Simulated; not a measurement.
# Lu2Pr2Cd2Te6, PBE: a self-consistent calculation at fixed positions

Program: an electronic-structure code (development build), plane waves with its own PAW datasets. The cell is a slab in vacuum. It was generated, and needn't be a real material.

## Input

Lengths are in Å, energies in eV and positions fractional. Keys for the starting density, mixing and convergence are left out.

```yaml
crystal:
  lattice:
    - [8.381312, 0.0, 0.0]
    - [0.228735, -11.388859, 0.0]
    - [0.0, 0.0, 16.92842]
  atoms:
    - { symbol: Lu, position: [0.51958, 0.259531, 0.019446] }
    - { symbol: Lu, position: [0.621982, 0.767805, 0.140635] }
    - { symbol: Pr, position: [0.111412, 0.491891, 0.205442] }
    - { symbol: Pr, position: [0.123047, 0.990492, 0.210288] }
    - { symbol: Cd, position: [0.124488, 0.734695, 0.066818] }
    - { symbol: Cd, position: [0.988567, 0.242141, 0.09872] }
    - { symbol: Te, position: [0.038249, 0.738586, 0.230783] }
    - { symbol: Te, position: [0.251429, 0.253931, 0.199041] }
    - { symbol: Te, position: [0.280977, 0.525832, 0.060938] }
    - { symbol: Te, position: [0.821962, 0.073433, 0.106465] }
    - { symbol: Te, position: [0.822419, 0.467655, 0.112978] }
    - { symbol: Te, position: [0.300881, 0.908681, 0.055942] }
kpoints:
  mp_grid: { grid: [2, 2, 1], shift: [0.0, 0.5, 0.0] }
magnetization:
  spin_polarized: false
scf:
  occupations: { method: fermi_dirac }
  lower_state_search: "off"
hamiltonian:
  pseudopotentials: { kind: paw }
  xc: pbe
basis:
  ecutwfc: 420
```

## Result

- Free energy: -101722.0374 eV per cell, -8476.8364 eV per atom (its zero depends on the PAW datasets)
- Energy extrapolated to zero smearing: -101721.4489 eV per cell
- Valence electrons: 212
- k-points at the start of the run: 2
- Spin: not polarised

Electrons near each atom are the smooth valence density's integral over a sphere (radii in Å: Lu 1.40, Pr 1.40, Cd 1.40, Te 1.40). The spheres may overlap, only waves up to 11 Å⁻¹ are summed, and the values aren't ionic charges.

| Atom | Electrons |
|---|---|
| Lu 1 | 22.45 |
| Lu 2 | 22.49 |
| Pr 3 | 10.56 |
| Pr 4 | 10.41 |
| Cd 5 | 18.83 |
| Cd 6 | 18.89 |
| Te 7 | 14.23 |
| Te 8 | 14.19 |
| Te 9 | 14.17 |
| Te 10 | 14.23 |
| Te 11 | 14.12 |
| Te 12 | 14.19 |

Long-wave Fourier components of the smooth valence density, as its integral over the cell times exp(-iG·r), in electrons:

| h k l | d, Å | Re | Im |
|---|---|---|---|
| 0 0 1 | 16.928 | 141 | -127 |
| 0 1 0 | 11.389 | -4.81 | 0.81 |
| 0 1 1 | 9.449 | 6.46 | -5.01 |
| 0 1 -1 | 9.449 | -14.0 | -9.46 |
| 0 0 2 | 8.464 | 18.5 | -134 |
| 1 0 0 | 8.380 | 28.5 | -28.3 |
| 1 0 1 | 7.510 | -13.8 | -48.5 |
| 1 0 -1 | 7.510 | 19.6 | 22.6 |
| 1 1 0 | 6.815 | 4.51 | 12.3 |
| 0 1 2 | 6.793 | 3.38 | -14.0 |
| 0 1 -2 | 6.793 | -7.06 | -19.5 |
| 1 -1 0 | 6.686 | -12.4 | -3.66 |
| 1 1 1 | 6.322 | 12.2 | 19.0 |
| 1 1 -1 | 6.322 | 17.4 | -1.97 |

This state isn't known to be the ground state.
